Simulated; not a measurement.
# Cs4Si2GeP3, r2SCAN: a self-consistent calculation at fixed positions

Program: an electronic-structure code (development build), plane waves with its own PAW datasets. The cell is a crystal's, with a point defect. It was generated, and needn't be a real material.

## Input

Lengths are in Å, energies in eV and positions fractional. Keys for the starting density, mixing and convergence are left out.

```yaml
crystal:
  lattice:
    - [0.060433, 0.017647, 6.37065]
    - [7.345974, -3.72754, 3.243592]
    - [7.33597, 3.823011, -3.105805]
  atoms:
    - { symbol: Cs, position: [0.313303, 0.996081, 0.662626] }
    - { symbol: Cs, position: [0.672783, 0.996152, 0.330178] }
    - { symbol: Cs, position: [0.150717, 0.697093, 0.042562] }
    - { symbol: Cs, position: [0.834256, 0.327945, 0.006075] }
    - { symbol: Si, position: [0.232128, 0.501355, 0.497619] }
    - { symbol: Si, position: [0.773683, 0.503411, 0.501975] }
    - { symbol: Ge, position: [0.346134, 0.732726, 0.408341] }
    - { symbol: P, position: [0.610205, 0.276584, 0.510572] }
    - { symbol: P, position: [0.202548, 0.441405, 0.756148] }
    - { symbol: P, position: [0.847332, 0.547427, 0.280583] }
kpoints:
  mp_grid: { grid: [4, 3, 3], shift: [0.5, 0.0, 0.0] }
magnetization:
  spin_polarized: false
scf:
  occupations: { method: fermi_dirac }
  lower_state_search: "off"
hamiltonian:
  pseudopotentials: { kind: paw }
  xc: r2scan
total_charge: -1
basis:
  ecutwfc: 500
```

## Result

- Free energy: -30599.2002 eV per cell, -3059.9200 eV per atom (its zero depends on the PAW datasets)
- Energy extrapolated to zero smearing: -30599.1939 eV per cell
- Valence electrons: 74
- k-points at the start of the run: 18
- Spin: not polarised

Electrons near each atom are the smooth valence density's integral over a sphere (radii in Å: Cs 1.40, Si 1.40, Ge 1.40, P 1.39). The spheres may overlap, only waves up to 11 Å⁻¹ are summed, and the values aren't ionic charges.

| Atom | Electrons |
|---|---|
| Cs 1 | 6.71 |
| Cs 2 | 6.72 |
| Cs 3 | 6.74 |
| Cs 4 | 6.70 |
| Si 5 | 3.60 |
| Si 6 | 3.57 |
| Ge 7 | 13.20 |
| P 8 | 4.44 |
| P 9 | 4.51 |
| P 10 | 4.78 |

Long-wave Fourier components of the smooth valence density, as its integral over the cell times exp(-iG·r), in electrons:

| h k l | d, Å | Re | Im |
|---|---|---|---|
| 0 1 1 | 7.340 | 7.99 | -5.72 |
| 0 0 1 | 6.763 | -15.5 | -9.00 |
| 0 1 0 | 6.691 | -7.89 | 9.34 |
| 1 1 0 | 5.884 | 9.52 | -3.26 |
| 1 0 -1 | 5.804 | 7.73 | 4.22 |
| 1 0 0 | 4.886 | -4.60 | -8.16 |
| 1 1 -1 | 4.860 | -3.65 | 8.43 |
| 0 1 2 | 4.134 | -16.6 | -0.11 |
| 1 1 1 | 4.111 | -1.72 | -2.03 |
| 0 2 1 | 4.085 | -8.56 | 9.02 |
| 1 2 0 | 4.064 | -1.33 | 8.16 |
| 1 0 -2 | 4.041 | 0.49 | 5.79 |
| 1 -1 -1 | 4.025 | -2.95 | -11.2 |
| 1 2 1 | 3.916 | 2.65 | -5.64 |

This state isn't known to be the ground state.
